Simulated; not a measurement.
# Ag2Ga2S4, LDA: a self-consistent calculation at fixed positions

Program: an electronic-structure code (development build), plane waves with its own PAW datasets. The cell is a known structure type with other elements put in, then strained and with its atoms displaced. It was generated, and needn't be a real material.

## Input

Lengths are in Å, energies in eV and positions fractional. Keys for the starting density, mixing and convergence are left out.

```yaml
crystal:
  lattice:
    - [-0.043093, 5.66144, -0.006814]
    - [5.649511, -0.043093, -0.025891]
    - [2.828563, 2.815846, -5.523354]
  atoms:
    - { symbol: Ag, position: [0.953503, 0.937514, 0.042568] }
    - { symbol: Ag, position: [0.796489, 0.263926, 0.481979] }
    - { symbol: Ga, position: [0.50499, 0.495538, 0.944154] }
    - { symbol: Ga, position: [0.235924, 0.732535, 0.450725] }
    - { symbol: S, position: [0.341172, 0.351879, 0.768292] }
    - { symbol: S, position: [0.625958, 0.155762, 0.214861] }
    - { symbol: S, position: [0.925336, 0.879953, 0.709703] }
    - { symbol: S, position: [0.137654, 0.61791, 0.271977] }
kpoints:
  mp_grid: { grid: [4, 4, 3], shift: [0.0, 0.0, 0.5] }
magnetization:
  spin_polarized: false
scf:
  occupations: { method: fermi_dirac }
  lower_state_search: "off"
hamiltonian:
  pseudopotentials: { kind: paw }
  xc: lda
basis:
  ecutwfc: 420
```

## Result

- Free energy: -25809.3857 eV per cell, -3226.1732 eV per atom (its zero depends on the PAW datasets)
- Energy extrapolated to zero smearing: -25809.3853 eV per cell
- Valence electrons: 88
- k-points at the start of the run: 26
- Spin: not polarised

Electrons near each atom are the smooth valence density's integral over a sphere (radii in Å: Ag 1.40, Ga 1.40, S 1.32). The spheres may overlap, only waves up to 11 Å⁻¹ are summed, and the values aren't ionic charges.

| Atom | Electrons |
|---|---|
| Ag 1 | 18.19 |
| Ag 2 | 18.22 |
| Ga 3 | 12.00 |
| Ga 4 | 12.56 |
| S 5 | 5.32 |
| S 6 | 5.27 |
| S 7 | 5.31 |
| S 8 | 5.92 |

Long-wave Fourier components of the smooth valence density, as the integral over the cell of the density times exp(-iG·r), in electrons:

| h k l | d, Å | Re | Im |
|---|---|---|---|
| 0 0 1 | 5.507 | -0.90 | -5.85 |
| 0 1 1 | 5.045 | 9.73 | 2.92 |
| 1 0 1 | 5.040 | -2.30 | -6.91 |
| 1 0 0 | 5.030 | 11.4 | 7.57 |
| 0 1 0 | 5.008 | 1.10 | -0.51 |
| 1 -1 0 | 4.029 | 0.12 | 0.04 |
| 1 1 1 | 3.968 | -0.03 | 7.29 |
| 1 -1 -1 | 3.259 | 42.3 | -20.2 |
| 1 -1 1 | 3.244 | 43.4 | 10.8 |
| 1 1 2 | 3.232 | 40.3 | 1.25 |
| 1 1 0 | 3.207 | 41.6 | 16.5 |
| 0 1 2 | 3.091 | 2.06 | -15.8 |
| 1 0 2 | 3.084 | 14.1 | -1.56 |
| 1 0 -1 | 3.077 | -2.94 | 6.50 |

This state isn't known to be the ground state.
